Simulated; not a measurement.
# Pt5AsMnTbRhIn5, PBE: a self-consistent calculation at fixed positions

Program: an electronic-structure code (development build), plane waves with its own PAW datasets. The cell is a stack of two films. It was generated, and needn't be a real material.

## Input

Lengths are in Å, energies in eV and positions fractional. Keys for the starting density, mixing and convergence are left out.

```yaml
crystal:
  lattice:
    - [4.295957, -0.00249, 0.000336]
    - [0.00424, -7.462838, 0.059793]
    - [0.000731, -0.076348, 9.558163]
  atoms:
    - { symbol: Pt, position: [0.428896, 0.921554, 0.293334] }
    - { symbol: Pt, position: [0.912541, 0.927354, 0.112016] }
    - { symbol: Pt, position: [0.411308, 0.375705, 0.293003] }
    - { symbol: Pt, position: [0.918483, 0.342697, 0.084225] }
    - { symbol: Pt, position: [0.906587, 0.681922, 0.30216] }
    - { symbol: As, position: [0.964128, 0.138878, 0.285859] }
    - { symbol: Mn, position: [0.51191, 0.637502, 0.07097] }
    - { symbol: Tb, position: [0.451133, 0.262946, 0.573954] }
    - { symbol: Rh, position: [0.500484, 0.816404, 0.555123] }
    - { symbol: In, position: [0.935754, 0.261687, 0.845713] }
    - { symbol: In, position: [0.973085, 0.014306, 0.586978] }
    - { symbol: In, position: [0.504405, 0.997465, 0.823222] }
    - { symbol: In, position: [0.995222, 0.61369, 0.566283] }
    - { symbol: In, position: [0.501421, 0.603511, 0.829142] }
kpoints:
  mp_grid: { grid: [4, 3, 2], shift: [0.0, 0.5, 0.5] }
magnetization:
  spin_polarized: false
scf:
  occupations: { method: fermi_dirac }
  lower_state_search: "off"
hamiltonian:
  pseudopotentials: { kind: paw }
  xc: pbe
basis:
  ecutwfc: 420
```

## Result

- Free energy: -115697.0696 eV per cell, -8264.0764 eV per atom (its zero depends on the PAW datasets)
- Energy extrapolated to zero smearing: -115696.4426 eV per cell
- Valence electrons: 221
- k-points at the start of the run: 12
- Spin: not polarised

Electrons near each atom are the smooth valence density's integral over a sphere (radii in Å: Pt 1.40, As 1.40, Mn 1.40, Tb 1.40, Rh 1.40, In 1.40). The spheres may overlap, only waves up to 11 Å⁻¹ are summed, and the values aren't ionic charges.

| Atom | Electrons |
|---|---|
| Pt 1 | 16.93 |
| Pt 2 | 16.98 |
| Pt 3 | 16.79 |
| Pt 4 | 16.98 |
| Pt 5 | 16.86 |
| As 6 | 14.33 |
| Mn 7 | 14.18 |
| Tb 8 | 16.98 |
| Rh 9 | 16.35 |
| In 10 | 11.69 |
| In 11 | 11.74 |
| In 12 | 11.48 |
| In 13 | 11.61 |
| In 14 | 11.55 |

Long-wave Fourier components of the smooth valence density, as its integral over the cell times exp(-iG·r), in electrons:

| h k l | d, Å | Re | Im |
|---|---|---|---|
| 0 0 1 | 9.557 | -11.7 | -32.5 |
| 0 1 0 | 7.462 | 10.8 | 4.13 |
| 0 1 1 | 5.928 | -5.59 | -5.67 |
| 0 1 -1 | 5.837 | -16.8 | -4.92 |
| 0 0 2 | 4.779 | -14.0 | -19.2 |
| 1 0 0 | 4.296 | -7.94 | 13.8 |
| 0 1 2 | 4.054 | -4.18 | 3.55 |
| 0 1 -2 | 3.995 | -14.4 | 10.4 |
| 1 0 1 | 3.918 | 15.1 | -1.80 |
| 1 0 -1 | 3.918 | 9.09 | 34.8 |
| 0 2 0 | 3.731 | -11.5 | 7.15 |
| 1 1 0 | 3.725 | 1.11 | -15.0 |
| 1 -1 0 | 3.721 | 12.7 | 19.3 |
| 0 2 1 | 3.495 | 27.7 | 2.34 |

This state isn't known to be the ground state.
